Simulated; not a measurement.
# I5PdRb2, PBE: a self-consistent calculation at fixed positions

Program: an electronic-structure code (development build), plane waves with its own PAW datasets. The cell is a crystal's, with a point defect. It was generated, and needn't be a real material.

## Input

Lengths are in Å, energies in eV and positions fractional. Keys for the starting density, mixing and convergence are left out.

```yaml
crystal:
  lattice:
    - [0.0317, 5.333097, 5.722533]
    - [5.605507, -0.022323, 5.776556]
    - [5.574257, 5.355871, 0.008926]
  atoms:
    - { symbol: I, position: [0.71277, 0.274511, 0.27293] }
    - { symbol: I, position: [0.211566, 0.79374, 0.249768] }
    - { symbol: I, position: [0.239836, 0.758857, 0.775588] }
    - { symbol: I, position: [0.76657, 0.278823, 0.743507] }
    - { symbol: I, position: [0.246985, 0.264294, 0.753668] }
    - { symbol: Pd, position: [0.998353, 0.008929, 0.995] }
    - { symbol: Rb, position: [0.262178, 0.278509, 0.196612] }
    - { symbol: Rb, position: [0.741116, 0.738941, 0.796964] }
kpoints:
  mp_grid: { grid: [3, 3, 3], shift: [0.0, 0.0, 0.5] }
magnetization:
  spin_polarized: false
scf:
  occupations: { method: fermi_dirac }
  lower_state_search: "off"
hamiltonian:
  pseudopotentials: { kind: paw }
  xc: pbe
basis:
  ecutwfc: 420
```

## Result

- Free energy: -51078.0291 eV per cell, -6384.7536 eV per atom (its zero depends on the PAW datasets)
- Energy extrapolated to zero smearing: -51077.9551 eV per cell
- Valence electrons: 121
- k-points at the start of the run: 14
- Spin: not polarised

Electrons near each atom are the smooth valence density's integral over a sphere (radii in Å: I 1.40, Pd 1.40, Rb 1.40). The spheres may overlap, only waves up to 11 Å⁻¹ are summed, and the values aren't ionic charges.

| Atom | Electrons |
|---|---|
| I 1 | 15.04 |
| I 2 | 15.13 |
| I 3 | 15.10 |
| I 4 | 15.11 |
| I 5 | 15.04 |
| Pd 6 | 17.27 |
| Rb 7 | 7.44 |
| Rb 8 | 7.44 |

Long-wave Fourier components of the smooth valence density, as its integral over the cell times exp(-iG·r), in electrons:

| h k l | d, Å | Re | Im |
|---|---|---|---|
| 0 1 0 | 6.450 | 12.9 | -16.0 |
| 1 1 1 | 6.416 | 17.4 | -15.7 |
| 0 0 1 | 6.405 | 20.7 | 15.5 |
| 1 0 0 | 6.370 | 18.1 | -14.8 |
| 1 1 0 | 5.745 | 45.2 | -2.08 |
| 0 1 1 | 5.574 | 16.7 | -0.11 |
| 1 0 1 | 5.356 | 16.9 | -2.18 |
| 1 2 1 | 4.023 | 11.4 | -3.38 |
| 1 0 -1 | 3.978 | 12.2 | -7.38 |
| 0 1 -1 | 3.933 | 11.9 | 6.08 |
| 2 1 1 | 3.901 | 13.0 | 2.91 |
| 1 1 2 | 3.862 | -12.2 | 7.66 |
| 1 -1 0 | 3.861 | -9.70 | -10.4 |
| 1 2 0 | 3.450 | 15.6 | 10.3 |

This state isn't known to be the ground state.
